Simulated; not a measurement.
# Os2In4, r2SCAN: a self-consistent calculation at fixed positions

Program: an electronic-structure code (development build), plane waves with its own PAW datasets. The cell is a known structure type with other elements put in, then strained and with its atoms displaced. It was generated, and needn't be a real material.

## Input

Lengths are in Å, energies in eV and positions fractional. Keys for the starting density, mixing and convergence are left out.

```yaml
crystal:
  lattice:
    - [5.901717, -0.037531, -0.017787]
    - [-0.042321, 6.572246, -0.034159]
    - [-0.009599, -0.016347, 3.102384]
  atoms:
    - { symbol: Os, position: [0.9938, 0.000283, 0.998086] }
    - { symbol: Os, position: [0.495931, 0.507091, 0.487551] }
    - { symbol: In, position: [0.172887, 0.357939, 0.000466] }
    - { symbol: In, position: [0.818567, 0.637043, 0.012991] }
    - { symbol: In, position: [0.669714, 0.137538, 0.510373] }
    - { symbol: In, position: [0.320929, 0.855802, 0.50513] }
kpoints:
  mp_grid: { grid: [3, 3, 6], shift: [0.5, 0.0, 0.0] }
magnetization:
  spin_polarized: false
scf:
  occupations: { method: fermi_dirac }
  lower_state_search: "off"
hamiltonian:
  pseudopotentials: { kind: paw }
  xc: r2scan
basis:
  ecutwfc: 500
```

## Result

- Free energy: -45238.1568 eV per cell, -7539.6928 eV per atom (its zero depends on the PAW datasets)
- Energy extrapolated to zero smearing: -45238.0779 eV per cell
- Valence electrons: 84
- k-points at the start of the run: 28
- Spin: not polarised

Electrons near each atom are the smooth valence density's integral over a sphere (radii in Å: Os 1.40, In 1.40). The spheres may overlap, only waves up to 11 Å⁻¹ are summed, and the values aren't ionic charges.

| Atom | Electrons |
|---|---|
| Os 1 | 15.03 |
| Os 2 | 15.08 |
| In 3 | 11.73 |
| In 4 | 11.75 |
| In 5 | 11.70 |
| In 6 | 11.74 |

Long-wave Fourier components of the smooth valence density, as its integral over the cell times exp(-iG·r), in electrons:

| h k l | d, Å | Re | Im |
|---|---|---|---|
| 0 1 0 | 6.572 | -0.13 | 0.68 |
| 1 0 0 | 5.901 | -0.35 | 0.15 |
| 1 -1 0 | 4.419 | 13.4 | 1.29 |
| 1 1 0 | 4.363 | 13.3 | -0.20 |
| 0 2 0 | 3.286 | 13.7 | -1.17 |
| 0 0 1 | 3.102 | 0.02 | -0.53 |
| 2 0 0 | 2.951 | 0.22 | 0.16 |
| 1 -2 0 | 2.887 | -25.4 | -0.42 |
| 1 2 0 | 2.855 | 25.4 | 2.53 |
| 0 1 -1 | 2.817 | -1.70 | -2.39 |
| 0 1 1 | 2.794 | -0.48 | 0.84 |
| 1 0 -1 | 2.753 | 28.9 | 0.69 |
| 1 0 1 | 2.739 | 29.3 | 1.07 |
| 2 -1 0 | 2.705 | 17.3 | 0.52 |

This state isn't known to be the ground state.
